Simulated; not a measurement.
# IrCo, r2SCAN: a self-consistent calculation at fixed positions

Program: an electronic-structure code (development build), plane waves with its own PAW datasets. The cell is a crystal's, with a point defect. It was generated, and needn't be a real material.

## Input

Lengths are in Å, energies in eV and positions fractional. Keys for the starting density, mixing and convergence are left out.

```yaml
crystal:
  lattice:
    - [-0.046072, 2.605361, 2.60549]
    - [2.655793, -0.007377, 2.566795]
    - [2.628528, 2.539401, 0.019889]
  atoms:
    - { symbol: Ir, position: [0.031779, 0.010683, 0.981866], spin: 1.0 }
    - { symbol: Co, position: [0.232686, 0.25033, 0.251993], spin: 3.0 }
kpoints:
  mp_grid: { grid: [6, 6, 6], shift: [0.5, 0.0, 0.5] }
magnetization:
  spin_polarized: true
scf:
  occupations: { method: gaussian, width: 0.122 }
hamiltonian:
  pseudopotentials: { kind: paw }
  xc: r2scan
basis:
  ecutwfc: 500
```

## Result

- Free energy: -17077.4462 eV per cell, -8538.7231 eV per atom (its zero depends on the PAW datasets)
- Energy extrapolated to zero smearing: -17077.4361 eV per cell
- Valence electrons: 34
- k-points at the start of the run: 108
- Spin: collinear
- Total spin moment of the cell: about 0.2 μB

Electrons near each atom are the smooth valence density's integral over a sphere (radii in Å: Ir 1.40, Co 1.39). The spheres may overlap, only waves up to 11 Å⁻¹ are summed, and the values aren't ionic charges. The spin moments are the program's own, from other spheres that don't overlap.

| Atom | Electrons | Spin moment, μB |
|---|---|---|
| Ir 1 | 16.22 | 0.06 |
| Co 2 | 17.56 | 0.19 |

Long-wave Fourier components of the smooth valence density, as its integral over the cell times exp(-iG·r), in electrons:

| h k l | d, Å | Re | Im |
|---|---|---|---|
| 1 0 0 | 3.066 | 11.3 | -14.6 |
| 0 1 0 | 3.005 | 9.84 | -13.2 |
| 1 1 1 | 2.996 | 8.58 | 11.0 |
| 0 0 1 | 2.964 | 9.54 | -11.4 |
| 0 1 1 | 2.664 | -3.03 | 0.59 |
| 1 1 0 | 2.576 | -3.36 | -3.46 |
| 1 0 1 | 2.575 | -3.11 | -1.83 |
| 1 -1 0 | 1.878 | 14.0 | 0.34 |
| 1 0 -1 | 1.858 | 13.6 | -0.43 |
| 1 2 1 | 1.846 | 13.6 | -0.24 |
| 2 1 1 | 1.842 | 13.2 | 0.12 |
| 1 1 2 | 1.826 | 13.5 | 0.53 |
| 0 1 -1 | 1.801 | 13.2 | -0.74 |
| 1 -1 -1 | 1.616 | 2.46 | 6.74 |

This state isn't known to be the ground state.
